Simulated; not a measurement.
# Pb2Ti2O6, r2SCAN: a self-consistent calculation at fixed positions

Program: an electronic-structure code (development build), plane waves with its own PAW datasets. The cell matches entry 2107526 of the Crystallography Open Database, at 0.971 times its volume per atom.

## Input

Lengths are in Å, energies in eV and positions fractional. Keys for the starting density, mixing and convergence are left out.

```yaml
crystal:
  lattice:
    - [3.90553378, 3.90553378, 0.0]
    - [0.0, 3.90553378, 4.00120376]
    - [3.90553378, 0.0, 4.00120376]
  atoms:
    - { symbol: Pb, position: [0.0, 0.0, 0.0] }
    - { symbol: Pb, position: [0.5, 0.5, 0.5] }
    - { symbol: Ti, position: [0.2375, 0.2625, 0.2625] }
    - { symbol: Ti, position: [0.7375, 0.7625, 0.7625] }
    - { symbol: O, position: [0.464, 0.036, 0.036] }
    - { symbol: O, position: [0.964, 0.536, 0.536] }
    - { symbol: O, position: [0.464, 0.536, 0.036] }
    - { symbol: O, position: [0.964, 0.036, 0.536] }
    - { symbol: O, position: [0.464, 0.036, 0.536] }
    - { symbol: O, position: [0.964, 0.536, 0.036] }
kpoints:
  mp_grid: { grid: [4, 4, 4], shift: [0.0, 0.5, 0.5] }
magnetization:
  spin_polarized: true
scf:
  occupations: { method: fermi_dirac, width: 0.0128 }
hamiltonian:
  pseudopotentials: { kind: paw }
  xc: r2scan
total_charge: 1
basis:
  ecutwfc: 500
```

## Result

- Free energy: -32281.7501 eV per cell, -3228.1750 eV per atom (its zero depends on the PAW datasets)
- Energy extrapolated to zero smearing: -32281.7493 eV per cell
- Valence electrons: 87
- k-points at the start of the run: 11
- Spin: collinear
- Total spin moment of the cell: about 0.0 μB

Electrons near each atom are the smooth valence density's integral over a sphere (radii in Å: Pb 1.40, Ti 1.40, O 0.95). The spheres may overlap, only waves up to 11 Å⁻¹ are summed, and the values aren't ionic charges. The spin moments are the program's own, from other spheres that don't overlap.

| Atom | Electrons | Spin moment, μB |
|---|---|---|
| Pb 1 | 11.69 | 0.00 |
| Pb 2 | 11.69 | 0.00 |
| Ti 3 | 11.94 | 0.00 |
| Ti 4 | 11.94 | 0.00 |
| O 5 | 5.69 | 0.02 |
| O 6 | 5.69 | 0.02 |
| O 7 | 5.69 | 0.00 |
| O 8 | 5.69 | 0.00 |
| O 9 | 5.69 | 0.00 |
| O 10 | 5.69 | 0.00 |

Long-wave Fourier components of the smooth valence density, as its integral over the cell times exp(-iG·r), in electrons:

| h k l | d, Å | Re | Im |
|---|---|---|---|
| 0 1 1 | 4.001 | -7.43 | 7.09 |
| 1 0 1 | 3.905 | -8.67 | 0.00 |
| 1 1 0 | 3.905 | -8.67 | 0.00 |
| 1 2 1 | 2.795 | 19.4 | 1.66 |
| 1 0 -1 | 2.795 | 19.4 | -1.66 |
| 1 1 2 | 2.795 | 19.4 | 1.66 |
| 1 -1 0 | 2.795 | 19.4 | -1.66 |
| 2 1 1 | 2.762 | 18.4 | 0.00 |
| 0 1 -1 | 2.762 | 18.4 | 0.00 |
| 0 0 2 | 2.273 | 18.9 | -7.68 |
| 0 2 0 | 2.273 | 18.9 | -7.68 |
| 2 0 0 | 2.273 | 18.9 | 7.68 |
| 2 2 2 | 2.273 | 18.9 | -7.68 |
| 0 2 2 | 2.001 | 28.9 | -17.4 |

This state isn't known to be the ground state.
